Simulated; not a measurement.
# As2Cl8Cr2, LDA: a self-consistent calculation at fixed positions

Program: an electronic-structure code (development build), plane waves with its own PAW datasets. The cell is a known structure type with other elements put in, then strained and with its atoms displaced. It was generated, and needn't be a real material.

## Input

Lengths are in Å, energies in eV and positions fractional. Keys for the starting density, mixing and convergence are left out.

```yaml
crystal:
  lattice:
    - [-4.325689, 4.298323, 3.800039]
    - [4.330427, -4.304909, 3.812878]
    - [4.317417, 4.296637, -3.807505]
  atoms:
    - { symbol: As, position: [0.044433, 0.020934, 0.994416] }
    - { symbol: As, position: [0.735757, 0.259907, 0.468258] }
    - { symbol: Cl, position: [0.515137, 0.338607, 0.172231] }
    - { symbol: Cl, position: [0.091967, 0.404286, 0.350781] }
    - { symbol: Cl, position: [0.160735, 0.34174, 0.855469] }
    - { symbol: Cl, position: [0.096588, 0.794548, 0.665913] }
    - { symbol: Cl, position: [0.23831, 0.901581, 0.318798] }
    - { symbol: Cl, position: [0.702057, 0.528226, 0.79382] }
    - { symbol: Cl, position: [0.60982, 0.937594, 0.710186] }
    - { symbol: Cl, position: [0.689643, 0.862886, 0.181591] }
    - { symbol: Cr, position: [0.476914, 0.47583, 0.966707] }
    - { symbol: Cr, position: [0.241118, 0.727919, 0.483715] }
kpoints:
  mp_grid: { grid: [3, 3, 3], shift: [0.5, 0.0, 0.5] }
magnetization:
  spin_polarized: false
scf:
  occupations: { method: fermi_dirac }
  lower_state_search: "off"
hamiltonian:
  pseudopotentials: { kind: paw }
  xc: lda
basis:
  ecutwfc: 420
```

## Result

- Free energy: -24545.3993 eV per cell, -2045.4499 eV per atom (its zero depends on the PAW datasets)
- Energy extrapolated to zero smearing: -24545.1564 eV per cell
- Valence electrons: 114
- k-points at the start of the run: 14
- Spin: not polarised

Electrons near each atom are the smooth valence density's integral over a sphere (radii in Å: As 1.40, Cl 1.28, Cr 1.40). The spheres may overlap, only waves up to 11 Å⁻¹ are summed, and the values aren't ionic charges.

| Atom | Electrons |
|---|---|
| As 1 | 13.60 |
| As 2 | 13.57 |
| Cl 3 | 6.36 |
| Cl 4 | 6.53 |
| Cl 5 | 6.62 |
| Cl 6 | 6.38 |
| Cl 7 | 6.38 |
| Cl 8 | 6.17 |
| Cl 9 | 6.21 |
| Cl 10 | 6.16 |
| Cr 11 | 14.62 |
| Cr 12 | 15.17 |

Long-wave Fourier components of the smooth valence density, as its integral over the cell times exp(-iG·r), in electrons:

| h k l | d, Å | Re | Im |
|---|---|---|---|
| 1 -1 0 | 6.102 | 0.62 | -2.89 |
| 0 0 1 | 6.090 | 0.10 | -0.37 |
| 0 1 0 | 5.718 | -2.79 | -0.85 |
| 1 0 -1 | 5.711 | -2.54 | -1.27 |
| 0 1 -1 | 5.704 | 3.87 | -4.46 |
| 1 0 0 | 5.694 | -1.11 | -6.41 |
| 1 -1 -1 | 4.324 | 52.8 | -5.50 |
| 1 -1 1 | 4.298 | 53.2 | 6.87 |
| 1 1 -1 | 3.807 | -5.06 | -0.46 |
| 1 -2 0 | 3.449 | -4.19 | 6.54 |
| 2 -1 -1 | 3.444 | -9.84 | -11.4 |
| 0 1 1 | 3.443 | -3.91 | -9.90 |
| 1 0 -2 | 3.442 | -3.13 | -11.9 |
| 1 -2 1 | 3.440 | -8.74 | -6.96 |

This state isn't known to be the ground state.
